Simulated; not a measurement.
# Pt5AsMnLi3SmBi2, r2SCAN: a self-consistent calculation at fixed positions

Program: an electronic-structure code (development build), plane waves with its own PAW datasets. The cell is a stack of two films. It was generated, and needn't be a real material.

## Input

Lengths are in Å, energies in eV and positions fractional. Keys for the starting density, mixing and convergence are left out.

```yaml
crystal:
  lattice:
    - [4.190143, -0.011405, -0.012581]
    - [0.019234, -6.977297, 0.064633]
    - [-0.024548, -0.074775, 8.089812]
  atoms:
    - { symbol: Pt, position: [0.438386, 0.000812, 0.307988] }
    - { symbol: Pt, position: [0.951838, 0.997892, 0.100617] }
    - { symbol: Pt, position: [0.428683, 0.44421, 0.314898] }
    - { symbol: Pt, position: [0.920144, 0.433843, 0.098725] }
    - { symbol: Pt, position: [0.428498, 0.712246, 0.103079] }
    - { symbol: As, position: [0.439809, 0.212022, 0.100975] }
    - { symbol: Mn, position: [0.943358, 0.712428, 0.314422] }
    - { symbol: Li, position: [0.176497, 0.207374, 0.879994] }
    - { symbol: Li, position: [0.161835, 0.908762, 0.520692] }
    - { symbol: Li, position: [0.668794, 0.0676, 0.693588] }
    - { symbol: Sm, position: [0.664413, 0.548101, 0.693328] }
    - { symbol: Bi, position: [0.16087, 0.802663, 0.871704] }
    - { symbol: Bi, position: [0.162123, 0.31538, 0.521058] }
kpoints:
  mp_grid: { grid: [4, 3, 3], shift: [0.0, 0.0, 0.0] }
magnetization:
  spin_polarized: false
scf:
  occupations: { method: fermi_dirac, width: 0.0114 }
  lower_state_search: standard
hamiltonian:
  pseudopotentials: { kind: paw }
  xc: r2scan
basis:
  ecutwfc: 500
```

## Result

- Free energy: -105137.7954 eV per cell, -8087.5227 eV per atom (its zero depends on the PAW datasets)
- Energy extrapolated to zero smearing: -105137.7933 eV per cell
- Valence electrons: 175
- k-points at the start of the run: 19
- Spin: not polarised

Electrons near each atom are the smooth valence density's integral over a sphere (radii in Å: Pt 1.40, As 1.40, Mn 1.40, Li 1.40, Sm 1.40, Bi 1.40). The spheres may overlap, only waves up to 11 Å⁻¹ are summed, and the values aren't ionic charges.

| Atom | Electrons |
|---|---|
| Pt 1 | 17.30 |
| Pt 2 | 17.31 |
| Pt 3 | 17.64 |
| Pt 4 | 17.07 |
| Pt 5 | 17.47 |
| As 6 | 14.83 |
| Mn 7 | 14.35 |
| Li 8 | 3.36 |
| Li 9 | 3.29 |
| Li 10 | 2.59 |
| Sm 11 | 13.77 |
| Bi 12 | 13.43 |
| Bi 13 | 13.42 |

Long-wave Fourier components of the smooth valence density, as its integral over the cell times exp(-iG·r), in electrons:

| h k l | d, Å | Re | Im |
|---|---|---|---|
| 0 0 1 | 8.089 | 22.8 | -52.2 |
| 0 1 0 | 6.976 | -10.4 | 6.29 |
| 0 1 1 | 5.332 | 8.34 | 3.27 |
| 0 1 -1 | 5.235 | 14.1 | 13.7 |
| 1 0 0 | 4.190 | -5.48 | -16.7 |
| 0 0 2 | 4.044 | -9.98 | -21.5 |
| 1 0 -1 | 3.730 | 13.7 | -8.61 |
| 1 0 1 | 3.711 | -1.13 | 12.1 |
| 1 1 0 | 3.601 | -1.16 | -2.16 |
| 1 -1 0 | 3.583 | 8.01 | -18.0 |
| 0 1 2 | 3.527 | -11.0 | -9.17 |
| 0 2 0 | 3.488 | 6.65 | 7.51 |
| 0 1 -2 | 3.471 | 19.7 | -21.5 |
| 1 1 1 | 3.295 | 32.9 | 5.62 |

This state isn't known to be the ground state.
